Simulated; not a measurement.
# Pd5Nd, HSE06: a self-consistent calculation at fixed positions

Program: an electronic-structure code (development build), plane waves with its own PAW datasets. The cell is a known structure type with other elements put in, at an estimated volume. It was generated, and needn't be a real material.

## Input

Lengths are in Å, energies in eV and positions fractional. Keys for the starting density, mixing and convergence are left out.

```yaml
crystal:
  lattice:
    - [5.153934, 0.0, 0.0]
    - [-2.576967, 4.46344, 0.0]
    - [0.0, 0.0, 4.228703]
  atoms:
    - { symbol: Pd, position: [0.3333, 0.6667, 0.0] }
    - { symbol: Pd, position: [0.6666, 0.3333, 0.0] }
    - { symbol: Nd, position: [0.0, 0.0, 0.0] }
    - { symbol: Pd, position: [0.5, 0.0, 0.5] }
    - { symbol: Pd, position: [0.5, 0.5, 0.5] }
    - { symbol: Pd, position: [0.0, 0.5, 0.5] }
kpoints:
  mp_grid: { grid: [2, 2, 3], shift: [0, 0, 0] }
magnetization:
  spin_polarized: false
scf:
  occupations: { method: fermi_dirac }
hamiltonian:
  pseudopotentials: { kind: paw }
  xc: hse06
basis:
  ecutwfc: 420
```

## Result

The hybrid ran on the mesh above. Its free energy and density were then corrected to a 4×4×4 mesh, by adding the change that a PBE run showed between the two meshes.

- Free energy: -42209.6394 eV per cell, -7034.9399 eV per atom (its zero depends on the PAW datasets)
- Valence electrons: 104
- Spin: not polarised

Electrons near each atom are the smooth valence density's integral over a sphere (radii in Å: Pd 1.40, Nd 1.40). The spheres may overlap, only waves up to 11 Å⁻¹ are summed, and the values aren't ionic charges.

| Atom | Electrons |
|---|---|
| Pd 1 | 17.68 |
| Pd 2 | 17.68 |
| Nd 3 | 11.47 |
| Pd 4 | 17.69 |
| Pd 5 | 17.70 |
| Pd 6 | 17.70 |

Long-wave Fourier components of the smooth valence density, as the integral over the cell of the density times exp(-iG·r), in electrons:

| h k l | d, Å | Re | Im |
|---|---|---|---|
| 0 1 0 | 4.463 | -19.9 | 0.00 |
| 1 0 0 | 4.463 | -19.9 | 0.00 |
| 1 -1 0 | 4.463 | -19.9 | 0.00 |
| 0 0 1 | 4.229 | -5.13 | 0.00 |
| 0 1 1 | 3.070 | 6.67 | 0.00 |
| 0 1 -1 | 3.070 | 6.67 | 0.00 |
| 1 0 1 | 3.070 | 6.67 | 0.00 |
| 1 0 -1 | 3.070 | 6.67 | 0.00 |
| 1 -1 1 | 3.070 | 6.67 | 0.00 |
| 1 -1 -1 | 3.070 | 6.67 | 0.00 |
| 1 1 0 | 2.577 | 15.3 | 0.01 |
| 1 -2 0 | 2.577 | 15.3 | 0.01 |
| 2 -1 0 | 2.577 | 15.3 | 0.01 |
| 0 2 0 | 2.232 | 21.2 | 0.00 |

This state isn't known to be the ground state. Spin polarisation was switched off, and a magnetic state may lie much lower.
